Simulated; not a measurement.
# N4Be3Ca2, r2SCAN: a self-consistent calculation at fixed positions

Program: an electronic-structure code (development build), plane waves with its own PAW datasets. The cell is a crystal's, with a point defect. It was generated, and needn't be a real material.

## Input

Lengths are in Å, energies in eV and positions fractional. Keys for the starting density, mixing and convergence are left out.

```yaml
crystal:
  lattice:
    - [-2.751708, 2.768749, 3.399414]
    - [2.768935, -2.762617, 3.408383]
    - [2.75735, 2.768258, -3.394457]
  atoms:
    - { symbol: "N", position: [0.335847, 0.837942, 0.11939] }
    - { symbol: "N", position: [0.81522, 0.684384, 0.499903] }
    - { symbol: "N", position: [0.619018, 0.123439, 0.777607] }
    - { symbol: "N", position: [0.100014, 0.312969, 0.469959] }
    - { symbol: Be, position: [0.839191, 0.340435, 0.21315] }
    - { symbol: Be, position: [0.418845, 0.13215, 0.501724] }
    - { symbol: Be, position: [0.696891, 0.913423, 0.525693] }
    - { symbol: Ca, position: [0.264423, 0.230138, 0.014429] }
    - { symbol: Ca, position: [0.743908, 0.789268, 0.998181] }
kpoints:
  mp_grid: { grid: [4, 4, 5], shift: [0.0, 0.0, 0.5] }
magnetization:
  spin_polarized: false
scf:
  occupations: { method: methfessel_paxton, width: 0.217 }
  lower_state_search: "off"
hamiltonian:
  pseudopotentials: { kind: paw }
  xc: r2scan
basis:
  ecutwfc: 500
```

## Result

- Free energy: -5465.6063 eV per cell, -607.2896 eV per atom (its zero depends on the PAW datasets)
- Energy extrapolated to zero smearing: -5465.6047 eV per cell
- Valence electrons: 46
- k-points at the start of the run: 42
- Spin: not polarised

Electrons near each atom are the smooth valence density's integral over a sphere (radii in Å: N 1.02, Be 1.31, Ca 1.40). The spheres may overlap, only waves up to 11 Å⁻¹ are summed, and the values aren't ionic charges.

| Atom | Electrons |
|---|---|
| N 1 | 4.72 |
| N 2 | 4.93 |
| N 3 | 5.26 |
| N 4 | 4.79 |
| Be 5 | 3.62 |
| Be 6 | 4.02 |
| Be 7 | 4.52 |
| Ca 8 | 8.57 |
| Ca 9 | 8.60 |

Long-wave Fourier components of the smooth valence density, as its integral over the cell times exp(-iG·r), in electrons:

| h k l | d, Å | Re | Im |
|---|---|---|---|
| 0 1 0 | 4.301 | 5.72 | -0.59 |
| 1 0 0 | 4.299 | -1.83 | 2.07 |
| 0 1 -1 | 4.292 | 3.39 | -0.48 |
| 1 0 -1 | 4.280 | -0.94 | -1.04 |
| 0 0 1 | 3.915 | 7.45 | -0.71 |
| 1 -1 0 | 3.908 | 7.67 | 1.34 |
| 1 1 -1 | 3.404 | 4.72 | 1.12 |
| 1 -1 1 | 2.768 | 4.62 | -1.64 |
| 1 -1 -1 | 2.763 | 3.61 | 0.83 |
| 1 1 0 | 2.575 | -14.6 | -0.26 |
| 0 2 -1 | 2.570 | -11.3 | 0.84 |
| 2 0 -1 | 2.564 | -14.1 | 1.00 |
| 1 1 -2 | 2.563 | -12.2 | -1.52 |
| 1 0 1 | 2.331 | -8.71 | -3.99 |

This state isn't known to be the ground state.
